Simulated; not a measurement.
# Bi2Rh3Tb, PBE: a self-consistent calculation at fixed positions

Program: an electronic-structure code (development build), plane waves with its own PAW datasets. The cell is a crystal's, with a point defect. It was generated, and needn't be a real material.

## Input

Lengths are in Å, energies in eV and positions fractional. Keys for the starting density, mixing and convergence are left out.

```yaml
crystal:
  lattice:
    - [-0.069906, 3.834101, 3.928716]
    - [3.825472, 0.074559, 3.784251]
    - [3.972111, 3.836274, -0.07208]
  atoms:
    - { symbol: Bi, position: [0.005142, 0.014787, 6.1e-05] }
    - { symbol: Bi, position: [0.238217, 0.252736, 0.255884] }
    - { symbol: Rh, position: [0.622233, 0.628035, 0.628859] }
    - { symbol: Rh, position: [0.12343, 0.633376, 0.632078] }
    - { symbol: Rh, position: [0.624406, 0.633686, 0.122367] }
    - { symbol: Tb, position: [0.631424, 0.109581, 0.621271] }
kpoints:
  mp_grid: { grid: [4, 4, 4], shift: [0.0, 0.0, 0.5] }
magnetization:
  spin_polarized: false
scf:
  occupations: { method: fermi_dirac }
  lower_state_search: "off"
hamiltonian:
  pseudopotentials: { kind: paw }
  xc: pbe
basis:
  ecutwfc: 420
```

## Result

- Free energy: -53941.1492 eV per cell, -8990.1915 eV per atom (its zero depends on the PAW datasets)
- Energy extrapolated to zero smearing: -53940.7218 eV per cell
- Valence electrons: 100
- k-points at the start of the run: 32
- Spin: not polarised

Electrons near each atom are the smooth valence density's integral over a sphere (radii in Å: Bi 1.40, Rh 1.40, Tb 1.40). The spheres may overlap, only waves up to 11 Å⁻¹ are summed, and the values aren't ionic charges.

| Atom | Electrons |
|---|---|
| Bi 1 | 12.84 |
| Bi 2 | 12.82 |
| Rh 3 | 16.30 |
| Rh 4 | 16.28 |
| Rh 5 | 16.27 |
| Tb 6 | 17.34 |

Long-wave Fourier components of the smooth valence density, as its integral over the cell times exp(-iG·r), in electrons:

| h k l | d, Å | Re | Im |
|---|---|---|---|
| 0 0 1 | 4.553 | -9.12 | 9.89 |
| 1 0 0 | 4.551 | -8.18 | 9.30 |
| 1 1 1 | 4.448 | -9.56 | -10.5 |
| 0 1 0 | 4.333 | -5.71 | 8.92 |
| 0 1 1 | 3.929 | -3.03 | 0.60 |
| 1 1 0 | 3.888 | -0.98 | -0.80 |
| 1 0 1 | 3.797 | -0.14 | -1.70 |
| 1 0 -1 | 2.843 | 15.7 | -0.13 |
| 1 1 2 | 2.759 | 15.1 | -0.52 |
| 2 1 1 | 2.743 | 15.0 | 0.53 |
| 1 -1 0 | 2.702 | 13.1 | 2.84 |
| 0 1 -1 | 2.690 | 13.0 | -0.62 |
| 1 2 1 | 2.690 | 12.8 | -5.14 |
| 0 1 2 | 2.406 | 20.3 | 14.4 |

This state isn't known to be the ground state.
